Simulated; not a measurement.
# Co3Se2Sn2, ωPBEh: a self-consistent calculation at fixed positions

Program: an electronic-structure code (development build), plane waves with its own PAW datasets. The cell is a known structure type with other elements put in, at an estimated volume. It was generated, and needn't be a real material.

## Input

Lengths are in Å, energies in eV and positions fractional. Keys for the starting density, mixing and convergence are left out.

```yaml
crystal:
  lattice:
    - [2.72617, 4.721861, 0.0]
    - [-2.72617, 4.721861, 0.0]
    - [0.0, -3.147904, 4.453345]
  atoms:
    - { symbol: Co, position: [0.0, 0.0, 0.5] }
    - { symbol: Co, position: [0.5, 0.0, 0.5] }
    - { symbol: Co, position: [0.0, 0.5, 0.5] }
    - { symbol: Se, position: [0.283, 0.283, 0.849] }
    - { symbol: Se, position: [0.717, 0.717, 0.151] }
    - { symbol: Sn, position: [0.5, 0.5, 0.5] }
    - { symbol: Sn, position: [0.0, 0.0, 0.0] }
kpoints:
  mp_grid: { grid: [2, 2, 2], shift: [0, 0, 0] }
magnetization:
  spin_polarized: false
scf:
  occupations: { method: fermi_dirac }
hamiltonian:
  pseudopotentials: { kind: paw }
  xc: wpbeh
basis:
  ecutwfc: 420
```

## Result

The hybrid ran on the mesh above. Its free energy and density were then corrected to a 4×4×4 mesh, by adding the change that a PBE run showed between the two meshes.

- Free energy: -38364.9203 eV per cell, -5480.7029 eV per atom (its zero depends on the PAW datasets)
- Valence electrons: 111
- k-points at the start of the run: 4
- Spin: not polarised

Electrons near each atom are the smooth valence density's integral over a sphere (radii in Å: Co 1.39, Se 1.40, Sn 1.40). The spheres may overlap, only waves up to 11 Å⁻¹ are summed, and the values aren't ionic charges.

| Atom | Electrons |
|---|---|
| Co 1 | 17.20 |
| Co 2 | 17.20 |
| Co 3 | 17.20 |
| Se 4 | 15.49 |
| Se 5 | 15.49 |
| Sn 6 | 12.22 |
| Sn 7 | 12.21 |

Long-wave Fourier components of the smooth valence density, as its integral over the cell times exp(-iG·r), in electrons:

| h k l | d, Å | Re | Im |
|---|---|---|---|
| 0 0 1 | 4.453 | -28.9 | 0.00 |
| 0 1 0 | 4.452 | 9.31 | 0.00 |
| 1 0 0 | 4.452 | 9.31 | 0.00 |
| 1 1 -1 | 4.452 | 9.31 | 0.00 |
| 1 1 0 | 3.856 | -17.4 | 0.00 |
| 0 1 -1 | 3.856 | -17.4 | 0.00 |
| 1 0 -1 | 3.856 | -17.4 | 0.00 |
| 0 1 1 | 2.727 | 16.5 | 0.00 |
| 1 0 1 | 2.727 | 16.5 | 0.00 |
| 1 1 -2 | 2.727 | 16.5 | 0.00 |
| 1 2 -1 | 2.726 | 23.2 | 0.00 |
| 2 1 -1 | 2.726 | 23.2 | 0.00 |
| 1 -1 0 | 2.726 | 23.2 | 0.00 |
| 0 1 -2 | 2.325 | -4.83 | 0.00 |

This state isn't known to be the ground state.
